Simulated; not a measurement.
# Cl2K2Se8, r2SCAN: a self-consistent calculation at fixed positions

Program: an electronic-structure code (development build), plane waves with its own PAW datasets. The cell is a known structure type with other elements put in, at an estimated volume. It was generated, and needn't be a real material.

## Input

Lengths are in Å, energies in eV and positions fractional. Keys for the starting density, mixing and convergence are left out.

```yaml
crystal:
  lattice:
    - [0.0, 7.043165, 0.0]
    - [7.043165, 0.0, 0.0]
    - [3.521583, 3.521583, -6.379885]
  atoms:
    - { symbol: Cl, position: [0.5, 0.0, 0.0] }
    - { symbol: Cl, position: [0.0, 0.5, 0.0] }
    - { symbol: K, position: [0.75, 0.75, 0.5] }
    - { symbol: K, position: [0.25, 0.25, 0.5] }
    - { symbol: Se, position: [0.53397, 0.03397, 0.24222] }
    - { symbol: Se, position: [0.03397, 0.22381, 0.24222] }
    - { symbol: Se, position: [0.22381, 0.72381, 0.24222] }
    - { symbol: Se, position: [0.72381, 0.53397, 0.24222] }
    - { symbol: Se, position: [0.96603, 0.77619, 0.75778] }
    - { symbol: Se, position: [0.46603, 0.96603, 0.75778] }
    - { symbol: Se, position: [0.27619, 0.46603, 0.75778] }
    - { symbol: Se, position: [0.77619, 0.27619, 0.75778] }
kpoints:
  mp_grid: { grid: [3, 3, 3], shift: [0.0, 0.0, 0.0] }
magnetization:
  spin_polarized: false
scf:
  occupations: { method: gaussian, width: 0.2312 }
  lower_state_search: "off"
hamiltonian:
  pseudopotentials: { kind: paw }
  xc: r2scan
basis:
  ecutwfc: 500
```

## Result

- Free energy: -49068.9955 eV per cell, -4089.0830 eV per atom (its zero depends on the PAW datasets)
- Energy extrapolated to zero smearing: -49068.8567 eV per cell
- Valence electrons: 160
- k-points at the start of the run: 6
- Spin: not polarised

Electrons near each atom are the smooth valence density's integral over a sphere (radii in Å: Cl 1.28, K 1.40, Se 1.40). The spheres may overlap, only waves up to 11 Å⁻¹ are summed, and the values aren't ionic charges.

| Atom | Electrons |
|---|---|
| Cl 1 | 6.72 |
| Cl 2 | 6.72 |
| K 3 | 7.96 |
| K 4 | 7.96 |
| Se 5 | 14.97 |
| Se 6 | 14.97 |
| Se 7 | 14.97 |
| Se 8 | 14.97 |
| Se 9 | 14.97 |
| Se 10 | 14.97 |
| Se 11 | 14.97 |
| Se 12 | 14.97 |

Long-wave Fourier components of the smooth valence density, as its integral over the cell times exp(-iG·r), in electrons:

| h k l | d, Å | Re | Im |
|---|---|---|---|
| 0 0 1 | 6.380 | 2.19 | 0.00 |
| 1 1 1 | 4.980 | -30.9 | 0.00 |
| 1 -1 0 | 4.980 | -30.9 | 0.00 |
| 1 1 0 | 3.926 | -22.6 | 0.00 |
| 1 1 2 | 3.926 | -22.6 | 0.00 |
| 1 -1 1 | 3.926 | -22.6 | 0.00 |
| 1 -1 -1 | 3.926 | -22.6 | 0.00 |
| 0 2 1 | 3.522 | -15.4 | 0.00 |
| 2 0 1 | 3.522 | -15.4 | 0.00 |
| 0 0 2 | 3.190 | -72.0 | 0.00 |
| 0 2 0 | 3.083 | -5.21 | 0.00 |
| 0 2 2 | 3.083 | -5.21 | 0.00 |
| 2 0 0 | 3.083 | -5.21 | 0.00 |
| 2 0 2 | 3.083 | -5.21 | 0.00 |

This state isn't known to be the ground state.
